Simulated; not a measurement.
# RbLaO2, r2SCAN: a self-consistent calculation at fixed positions

Program: an electronic-structure code (development build), plane waves with its own PAW datasets. The cell is a known structure type with other elements put in, then strained and with its atoms displaced. It was generated, and needn't be a real material.

## Input

Lengths are in Å, energies in eV and positions fractional. Keys for the starting density, mixing and convergence are left out.

```yaml
crystal:
  lattice:
    - [3.804341, -0.025483, 0.01756]
    - [-1.924239, 3.276492, -0.069345]
    - [-1.879928, 0.982778, 6.433037]
  atoms:
    - { symbol: Rb, position: [0.893383, 0.841846, 0.003618] }
    - { symbol: La, position: [0.534622, 0.512088, 0.540158] }
    - { symbol: O, position: [0.240011, 0.737619, 0.697963] }
    - { symbol: O, position: [0.732417, 0.309066, 0.243052] }
kpoints:
  mp_grid: { grid: [6, 6, 3], shift: [0.0, 0.0, 0.5] }
magnetization:
  spin_polarized: false
scf:
  occupations: { method: fermi_dirac, width: 0.0141 }
  lower_state_search: "off"
hamiltonian:
  pseudopotentials: { kind: paw }
  xc: r2scan
basis:
  ecutwfc: 500
```

## Result

- Free energy: -10683.7433 eV per cell, -2670.9358 eV per atom (its zero depends on the PAW datasets)
- Energy extrapolated to zero smearing: -10683.7433 eV per cell
- Valence electrons: 32
- k-points at the start of the run: 56
- Spin: not polarised

Electrons near each atom are the smooth valence density's integral over a sphere (radii in Å: Rb 1.40, La 1.40, O 0.95). The spheres may overlap, only waves up to 11 Å⁻¹ are summed, and the values aren't ionic charges.

| Atom | Electrons |
|---|---|
| Rb 1 | 7.66 |
| La 2 | 8.19 |
| O 3 | 5.70 |
| O 4 | 5.58 |

Long-wave Fourier components of the smooth valence density, as the integral over the cell of the density times exp(-iG·r), in electrons:

| h k l | d, Å | Re | Im |
|---|---|---|---|
| 0 0 1 | 6.458 | -2.37 | 1.50 |
| 1 -1 -1 | 3.244 | 3.64 | -1.68 |
| 0 1 0 | 3.236 | -4.09 | 4.50 |
| 0 0 2 | 3.229 | -0.10 | -5.69 |
| 1 0 0 | 3.216 | -1.00 | 3.77 |
| 1 -1 0 | 3.154 | -0.46 | -4.14 |
| 1 0 -1 | 3.106 | -1.59 | 3.82 |
| 0 1 1 | 3.058 | -2.34 | 1.85 |
| 0 1 -1 | 2.753 | 13.7 | 0.95 |
| 1 -1 -2 | 2.697 | 13.8 | -0.85 |
| 1 0 1 | 2.695 | 14.0 | 2.94 |
| 1 -1 1 | 2.548 | -0.35 | -0.23 |
| 1 0 -2 | 2.511 | 2.06 | 0.54 |
| 0 1 2 | 2.452 | 3.19 | 4.78 |

This state isn't known to be the ground state.
